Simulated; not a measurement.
# LiK3HgP2, PBE with spin-orbit coupling: a self-consistent calculation at fixed positions

Program: an electronic-structure code (development build), plane waves with its own PAW datasets. The cell is a crystal's, with a point defect. It was generated, and needn't be a real material.

## Input

Lengths are in Å, energies in eV and positions fractional. Keys for the starting density, mixing and convergence are left out.

```yaml
crystal:
  lattice:
    - [2.793607, 4.79582, -0.004526]
    - [-2.80785, 4.804042, -0.013232]
    - [0.018551, -3.216208, 8.788755]
  atoms:
    - { symbol: Li, position: [0.441242, 0.367645, 0.177428] }
    - { symbol: K, position: [0.595766, 0.578593, 0.818105] }
    - { symbol: Hg, position: [0.02378, 0.991585, 0.997514] }
    - { symbol: P, position: [0.085676, 0.114201, 0.280646] }
    - { symbol: P, position: [0.888322, 0.916005, 0.733328] }
    - { symbol: K, position: [0.205429, 0.208987, 0.619993] }
    - { symbol: K, position: [0.782156, 0.780274, 0.364478] }
kpoints:
  mp_grid: { grid: [4, 4, 2], shift: [0.0, 0.5, 0.5] }
magnetization:
  noncollinear: true
  spin_orbit: true
scf:
  occupations: { method: fermi_dirac, width: 0.0926 }
hamiltonian:
  pseudopotentials: { kind: paw_fr }
  xc: pbe
total_charge: -1
basis:
  ecutwfc: 420
```

## Result

- Free energy: -20180.6624 eV per cell, -2882.9518 eV per atom (its zero depends on the PAW datasets)
- Energy extrapolated to zero smearing: -20180.6143 eV per cell
- Valence electrons: 61
- k-points at the start of the run: 16
- Spin: spinor wavefunctions, with every site's spin moment under 0.01 μB

Electrons near each atom are the smooth valence density's integral over a sphere (radii in Å: Li 1.40, K 1.40, Hg 1.40, P 1.39). The spheres may overlap, only waves up to 11 Å⁻¹ are summed, and the values aren't ionic charges.

| Atom | Electrons |
|---|---|
| Li 1 | 2.31 |
| K 2 | 7.87 |
| Hg 3 | 18.75 |
| P 4 | 4.35 |
| P 5 | 4.53 |
| K 6 | 7.89 |
| K 7 | 7.87 |

Long-wave Fourier components of the smooth valence density, as its integral over the cell times exp(-iG·r), in electrons:

| h k l | d, Å | Re | Im |
|---|---|---|---|
| 0 0 1 | 8.783 | 10.7 | 4.83 |
| 0 1 0 | 4.761 | 17.6 | 1.97 |
| 1 0 0 | 4.753 | 17.5 | 1.18 |
| 1 1 -1 | 4.725 | 20.8 | -5.20 |
| 0 1 -1 | 4.553 | 9.00 | 5.14 |
| 1 0 -1 | 4.535 | 8.32 | 2.17 |
| 1 1 0 | 4.505 | 10.1 | -6.22 |
| 0 0 2 | 4.391 | 3.36 | 4.29 |
| 1 0 1 | 3.898 | 10.4 | -3.35 |
| 0 1 1 | 3.894 | 10.7 | -0.99 |
| 1 1 -2 | 3.886 | 9.33 | -1.42 |
| 0 1 -2 | 3.575 | 27.8 | 1.50 |
| 1 0 -2 | 3.560 | 27.4 | -3.59 |
| 1 1 1 | 3.542 | 27.5 | 0.91 |

This state isn't known to be the ground state.
